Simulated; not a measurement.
# TaNiF6, LDA +U: a self-consistent calculation at fixed positions

Program: an electronic-structure code (development build), plane waves with its own PAW datasets. The cell is a known structure type with other elements put in, then strained and with its atoms displaced. It was generated, and needn't be a real material.

## Input

Lengths are in Å, energies in eV and positions fractional. Keys for the starting density, mixing and convergence are left out.

```yaml
crystal:
  lattice:
    - [2.476651, 4.244754, -0.022671]
    - [-2.452558, 4.230844, -0.012243]
    - [-0.017371, -2.843251, 4.494633]
  atoms:
    - { symbol: Ta, position: [0.461687, 0.558582, 0.519218] }
    - { symbol: Ni, position: [0.015042, 0.986081, 0.025969] }
    - { symbol: F, position: [0.205682, 0.625999, 0.741314] }
    - { symbol: F, position: [0.872477, 0.218064, 0.7199] }
    - { symbol: F, position: [0.624327, 0.893542, 0.716195] }
    - { symbol: F, position: [0.747899, 0.403723, 0.217273] }
    - { symbol: F, position: [0.131541, 0.830445, 0.294829] }
    - { symbol: F, position: [0.434353, 0.096999, 0.253312] }
kpoints:
  mp_grid: { grid: [5, 5, 4], shift: [0.0, 0.5, 0.5] }
magnetization:
  spin_polarized: true
scf:
  occupations: { method: fermi_dirac }
hamiltonian:
  pseudopotentials: { kind: paw }
  xc: lda
  hubbard:
    projectors: all-electron-ortho-atomic
    sites: [{ species: Ni, l: d, u_eff: 5.4 }, { species: F, l: p, u_eff: 0.0 }]
    v: [{ species: [Ni, F], l: [d, p], v: 0.84, r_cut: 1.995 }]
basis:
  ecutwfc: 420
```

## Result

- Free energy: -20218.3600 eV per cell, -2527.2950 eV per atom (its zero depends on the PAW datasets)
- Energy extrapolated to zero smearing: -20218.3003 eV per cell
- Valence electrons: 73
- k-points at the start of the run: 50
- Spin: collinear
- Total spin moment of the cell: about 1.0 μB

Electrons near each atom are the smooth valence density's integral over a sphere (radii in Å: Ta 1.40, Ni 1.38, F 0.96). The spheres may overlap, only waves up to 11 Å⁻¹ are summed, and the values aren't ionic charges. The spin moments are the program's own, from other spheres that don't overlap.

| Atom | Electrons | Spin moment, μB |
|---|---|---|
| Ta 1 | 11.96 | -0.23 |
| Ni 2 | 18.87 | 1.35 |
| F 3 | 6.77 | 0.01 |
| F 4 | 6.71 | 0.01 |
| F 5 | 6.80 | 0.02 |
| F 6 | 6.69 | 0.04 |
| F 7 | 6.94 | 0.01 |
| F 8 | 6.70 | 0.03 |

Long-wave Fourier components of the smooth valence density, as its integral over the cell times exp(-iG·r), in electrons:

| h k l | d, Å | Re | Im |
|---|---|---|---|
| 0 0 1 | 4.483 | 2.98 | -1.39 |
| 1 0 0 | 4.062 | 6.89 | -1.31 |
| 0 1 0 | 4.052 | 11.8 | 4.68 |
| 1 1 -1 | 4.051 | 10.9 | 2.12 |
| 1 0 -1 | 3.618 | 23.9 | 1.50 |
| 0 1 -1 | 3.594 | 22.3 | 1.05 |
| 1 1 0 | 3.572 | 27.3 | -0.79 |
| 1 1 -2 | 2.644 | 16.4 | 2.63 |
| 0 1 1 | 2.636 | 11.8 | -6.39 |
| 1 0 1 | 2.632 | 14.0 | 1.12 |
| 1 -1 0 | 2.465 | 1.95 | -0.94 |
| 2 1 -1 | 2.457 | 9.99 | 3.99 |
| 1 2 -1 | 2.445 | -0.92 | 5.27 |
| 1 0 -2 | 2.284 | 2.03 | -2.05 |

This state isn't known to be the ground state.
